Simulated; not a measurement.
# Mn2Cs2C6N6, r2SCAN: a self-consistent calculation at fixed positions

Program: an electronic-structure code (development build), plane waves with its own PAW datasets. The cell matches entry 4314775 of the Crystallography Open Database, at 0.989 times its volume per atom.

## Input

Lengths are in Å, energies in eV and positions fractional. Keys for the starting density, mixing and convergence are left out.

```yaml
crystal:
  lattice:
    - [0.0, 5.284147, 5.284147]
    - [5.284147, 0.0, 5.284147]
    - [5.284147, 5.284147, 0.0]
  atoms:
    - { symbol: Mn, position: [0.0, 0.0, 0.0] }
    - { symbol: Mn, position: [0.5, 0.5, 0.5] }
    - { symbol: Cs, position: [0.25, 0.25, 0.25] }
    - { symbol: Cs, position: [0.75, 0.75, 0.75] }
    - { symbol: C, position: [0.68214, 0.31786, 0.31786] }
    - { symbol: C, position: [0.31786, 0.68214, 0.31786] }
    - { symbol: C, position: [0.31786, 0.68214, 0.68214] }
    - { symbol: C, position: [0.68214, 0.31786, 0.68214] }
    - { symbol: C, position: [0.31786, 0.31786, 0.68214] }
    - { symbol: C, position: [0.68214, 0.68214, 0.31786] }
    - { symbol: "N", position: [0.79359, 0.20641, 0.20641] }
    - { symbol: "N", position: [0.20641, 0.79359, 0.20641] }
    - { symbol: "N", position: [0.20641, 0.79359, 0.79359] }
    - { symbol: "N", position: [0.79359, 0.20641, 0.79359] }
    - { symbol: "N", position: [0.20641, 0.20641, 0.79359] }
    - { symbol: "N", position: [0.79359, 0.79359, 0.20641] }
kpoints:
  mp_grid: { grid: [3, 3, 3], shift: [0.0, 0.0, 0.0] }
magnetization:
  spin_polarized: false
scf:
  occupations: { method: fermi_dirac, width: 0.1495 }
  lower_state_search: "off"
hamiltonian:
  pseudopotentials: { kind: paw }
  xc: r2scan
basis:
  ecutwfc: 500
```

## Result

- Free energy: -23000.3598 eV per cell, -1437.5225 eV per atom (its zero depends on the PAW datasets)
- Energy extrapolated to zero smearing: -23000.0665 eV per cell
- Valence electrons: 102
- k-points at the start of the run: 4
- Spin: not polarised

Electrons near each atom are the smooth valence density's integral over a sphere (radii in Å: Mn 1.40, Cs 1.40, C 1.06, N 1.02). The spheres may overlap, only waves up to 11 Å⁻¹ are summed, and the values aren't ionic charges.

| Atom | Electrons |
|---|---|
| Mn 1 | 14.22 |
| Mn 2 | 16.16 |
| Cs 3 | 6.65 |
| Cs 4 | 6.65 |
| C 5 | 4.60 |
| C 6 | 4.60 |
| C 7 | 4.60 |
| C 8 | 4.60 |
| C 9 | 4.60 |
| C 10 | 4.60 |
| N 11 | 5.31 |
| N 12 | 5.31 |
| N 13 | 5.31 |
| N 14 | 5.31 |
| N 15 | 5.31 |
| N 16 | 5.31 |

Long-wave Fourier components of the smooth valence density, as its integral over the cell times exp(-iG·r), in electrons:

| h k l | d, Å | Re | Im |
|---|---|---|---|
| 0 0 1 | 6.102 | -1.33 | 0.00 |
| 0 1 0 | 6.102 | -1.33 | 0.00 |
| 1 0 0 | 6.102 | -1.33 | 0.00 |
| 1 1 1 | 6.102 | -1.33 | 0.00 |
| 0 1 1 | 5.284 | 33.3 | 0.00 |
| 1 0 1 | 5.284 | 33.3 | 0.00 |
| 1 1 0 | 5.284 | 33.3 | 0.00 |
| 0 1 -1 | 3.736 | 24.6 | 0.00 |
| 1 0 -1 | 3.736 | 24.6 | 0.00 |
| 1 1 2 | 3.736 | 24.6 | 0.00 |
| 1 2 1 | 3.736 | 24.6 | 0.00 |
| 1 -1 0 | 3.736 | 24.6 | 0.00 |
| 2 1 1 | 3.736 | 24.6 | 0.00 |
| 0 1 2 | 3.187 | -0.98 | 0.00 |

This state isn't known to be the ground state.
